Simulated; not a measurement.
# KSn2Au2, r2SCAN: a self-consistent calculation at fixed positions

Program: an electronic-structure code (development build), plane waves with its own PAW datasets. The cell is a known structure type with other elements put in, at an estimated volume. It was generated, and needn't be a real material.

## Input

Lengths are in Å, energies in eV and positions fractional. Keys for the starting density, mixing and convergence are left out.

```yaml
crystal:
  lattice:
    - [4.123719, 0.0, 0.0]
    - [-2.06186, 3.571248, 0.0]
    - [-2.06186, 1.190413, 9.463822]
  atoms:
    - { symbol: K, position: [0.0, 0.0, 0.0] }
    - { symbol: Sn, position: [0.2103, 0.7897, 0.6309] }
    - { symbol: Sn, position: [0.7897, 0.2103, 0.3691] }
    - { symbol: Au, position: [0.4074, 0.5926, 0.2222] }
    - { symbol: Au, position: [0.5926, 0.4074, 0.7778] }
kpoints:
  mp_grid: { grid: [5, 5, 2], shift: [0.0, 0.0, 0.5] }
magnetization:
  spin_polarized: false
scf:
  occupations: { method: fermi_dirac }
  lower_state_search: "off"
hamiltonian:
  pseudopotentials: { kind: paw }
  xc: r2scan
basis:
  ecutwfc: 500
```

## Result

- Free energy: -39946.6540 eV per cell, -7989.3308 eV per atom (its zero depends on the PAW datasets)
- Energy extrapolated to zero smearing: -39946.5993 eV per cell
- Valence electrons: 75
- k-points at the start of the run: 15
- Spin: not polarised

Electrons near each atom are the smooth valence density's integral over a sphere (radii in Å: K 1.40, Sn 1.40, Au 1.40). The spheres may overlap, only waves up to 11 Å⁻¹ are summed, and the values aren't ionic charges.

| Atom | Electrons |
|---|---|
| K 1 | 7.91 |
| Sn 2 | 12.14 |
| Sn 3 | 12.14 |
| Au 4 | 17.91 |
| Au 5 | 17.91 |

Long-wave Fourier components of the smooth valence density, as its integral over the cell times exp(-iG·r), in electrons:

| h k l | d, Å | Re | Im |
|---|---|---|---|
| 0 0 1 | 9.464 | -3.23 | 0.00 |
| 0 0 2 | 4.732 | -24.0 | 0.00 |
| 0 1 0 | 3.543 | -12.0 | 0.00 |
| 1 0 0 | 3.543 | -12.0 | 0.00 |
| 1 -1 -1 | 3.543 | -12.0 | 0.00 |
| 0 1 1 | 3.463 | 0.13 | 0.00 |
| 1 0 -1 | 3.463 | 0.13 | 0.00 |
| 1 -1 0 | 3.463 | 0.14 | 0.00 |
| 0 1 -1 | 3.190 | -2.42 | 0.00 |
| 1 -1 -2 | 3.190 | -2.41 | 0.00 |
| 1 0 1 | 3.190 | -2.42 | 0.00 |
| 0 0 3 | 3.155 | 6.00 | 0.00 |
| 0 1 2 | 3.023 | 43.5 | 0.00 |
| 1 0 -2 | 3.023 | 43.5 | 0.00 |

This state isn't known to be the ground state.
